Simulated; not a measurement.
# Gd3Ag3Ge3, a composed functional: a self-consistent calculation at fixed positions

Program: an electronic-structure code (development build), plane waves with its own PAW datasets. The cell is strained, with displaced atoms. It was generated, and needn't be a real material.

## Input

Lengths are in Å, energies in eV and positions fractional. Keys for the starting density, mixing and convergence are left out.

```yaml
crystal:
  lattice:
    - [7.091364, -0.041148, -0.020952]
    - [-3.581318, 6.170642, 0.055456]
    - [-0.012381, 0.030691, 4.176657]
  atoms:
    - { symbol: Gd, position: [0.395515, 0.999312, 0.032433] }
    - { symbol: Gd, position: [0.590748, 0.581081, 0.968746] }
    - { symbol: Gd, position: [0.965706, 0.38195, 0.997282] }
    - { symbol: Ag, position: [0.787909, 0.032466, 0.554432] }
    - { symbol: Ag, position: [0.265514, 0.282363, 0.456147] }
    - { symbol: Ag, position: [0.014605, 0.761489, 0.455604] }
    - { symbol: Ge, position: [0.659144, 0.315213, 0.418837] }
    - { symbol: Ge, position: [0.330262, 0.657224, 0.576209] }
    - { symbol: Ge, position: [0.015728, 0.988028, 0.976603] }
kpoints:
  mp_grid: { grid: [3, 3, 4], shift: [0.0, 0.0, 0.0] }
magnetization:
  spin_polarized: false
scf:
  occupations: { method: fermi_dirac, width: 0.0846 }
  lower_state_search: "off"
hamiltonian:
  pseudopotentials: { kind: paw }
  xc: { exchange: { slater: 0.52, b88: 0.48 }, correlation: pbe }
basis:
  ecutwfc: 420
```

## Result

- Free energy: -62816.1417 eV per cell, -6979.5713 eV per atom (its zero depends on the PAW datasets)
- Energy extrapolated to zero smearing: -62815.1093 eV per cell
- Valence electrons: 153
- k-points at the start of the run: 19
- Spin: not polarised

Electrons near each atom are the smooth valence density's integral over a sphere (radii in Å: Gd 1.40, Ag 1.40, Ge 1.40). The spheres may overlap, only waves up to 11 Å⁻¹ are summed, and the values aren't ionic charges.

| Atom | Electrons |
|---|---|
| Gd 1 | 16.01 |
| Gd 2 | 15.91 |
| Gd 3 | 15.97 |
| Ag 4 | 18.20 |
| Ag 5 | 18.22 |
| Ag 6 | 18.19 |
| Ge 7 | 13.22 |
| Ge 8 | 13.09 |
| Ge 9 | 13.17 |

Long-wave Fourier components of the smooth valence density, as its integral over the cell times exp(-iG·r), in electrons:

| h k l | d, Å | Re | Im |
|---|---|---|---|
| 1 -1 0 | 6.174 | 6.50 | -2.27 |
| 0 1 0 | 6.149 | 5.66 | -6.10 |
| 1 0 0 | 6.113 | 8.82 | -1.44 |
| 0 0 1 | 4.176 | -13.1 | -1.77 |
| 1 -2 0 | 3.567 | -6.16 | -3.02 |
| 2 -1 0 | 3.546 | -1.53 | -5.24 |
| 1 1 0 | 3.531 | 15.9 | 5.29 |
| 1 -1 -1 | 3.479 | 16.2 | -8.04 |
| 0 1 1 | 3.478 | -7.99 | 2.94 |
| 1 0 1 | 3.452 | -5.24 | 2.69 |
| 1 0 -1 | 3.445 | -0.01 | 3.13 |
| 1 -1 1 | 3.439 | -19.4 | -2.72 |
| 0 1 -1 | 3.432 | 9.65 | 0.12 |
| 2 -2 0 | 3.087 | 5.52 | 1.51 |

This state isn't known to be the ground state.
